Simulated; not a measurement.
# I6Sn2Te, B3LYP: a self-consistent calculation at fixed positions

Program: an electronic-structure code (development build), plane waves with its own PAW datasets. The cell is a known structure type with other elements put in, at an estimated volume. It was generated, and needn't be a real material.

## Input

Lengths are in Å, energies in eV and positions fractional. Keys for the starting density, mixing and convergence are left out.

```yaml
crystal:
  lattice:
    - [0.0, 5.600346, 5.600346]
    - [5.600346, 0.0, 5.600346]
    - [5.600346, 5.600346, 0.0]
  atoms:
    - { symbol: I, position: [0.75, 0.25, 0.25] }
    - { symbol: I, position: [0.25, 0.75, 0.25] }
    - { symbol: I, position: [0.25, 0.75, 0.75] }
    - { symbol: I, position: [0.75, 0.25, 0.75] }
    - { symbol: I, position: [0.25, 0.25, 0.75] }
    - { symbol: I, position: [0.75, 0.75, 0.25] }
    - { symbol: Sn, position: [0.25, 0.25, 0.25] }
    - { symbol: Sn, position: [0.75, 0.75, 0.75] }
    - { symbol: Te, position: [0.0, 0.0, 0.0] }
kpoints:
  mp_grid: { grid: [2, 2, 2], shift: [0, 0, 0] }
magnetization:
  spin_polarized: false
scf:
  occupations: { method: fermi_dirac }
hamiltonian:
  pseudopotentials: { kind: paw }
  xc: b3lyp
basis:
  ecutwfc: 420
```

## Result

The hybrid ran on the mesh above. Its free energy and density were then corrected to a 3×3×3 mesh, by adding the change that a BLYP run showed between the two meshes.

- Free energy: -64239.7596 eV per cell, -7137.7511 eV per atom (its zero depends on the PAW datasets)
- Valence electrons: 146
- k-points at the start of the run: 3
- Spin: not polarised

Electrons near each atom are the smooth valence density's integral over a sphere (radii in Å: I 1.40, Sn 1.40, Te 1.40). The spheres may overlap, only waves up to 11 Å⁻¹ are summed, and the values aren't ionic charges.

| Atom | Electrons |
|---|---|
| I 1 | 15.12 |
| I 2 | 15.12 |
| I 3 | 15.12 |
| I 4 | 15.12 |
| I 5 | 15.12 |
| I 6 | 15.12 |
| Sn 7 | 11.84 |
| Sn 8 | 11.84 |
| Te 9 | 14.05 |

Long-wave Fourier components of the smooth valence density, as its integral over the cell times exp(-iG·r), in electrons:

| h k l | d, Å | Re | Im |
|---|---|---|---|
| 0 0 1 | 6.467 | 13.8 | 0.00 |
| 0 1 0 | 6.467 | 13.8 | 0.00 |
| 1 0 0 | 6.467 | 13.8 | 0.00 |
| 1 1 1 | 6.467 | 13.8 | 0.00 |
| 0 1 1 | 5.600 | 19.0 | 0.00 |
| 1 0 1 | 5.600 | 19.0 | 0.00 |
| 1 1 0 | 5.600 | 19.0 | 0.00 |
| 1 2 1 | 3.960 | 5.92 | 0.00 |
| 2 1 1 | 3.960 | 5.92 | 0.00 |
| 0 1 -1 | 3.960 | 5.92 | 0.00 |
| 1 0 -1 | 3.960 | 5.92 | 0.00 |
| 1 1 2 | 3.960 | 5.92 | 0.00 |
| 1 -1 0 | 3.960 | 5.92 | 0.00 |
| 0 1 2 | 3.377 | 10.2 | 0.00 |

This state isn't known to be the ground state.
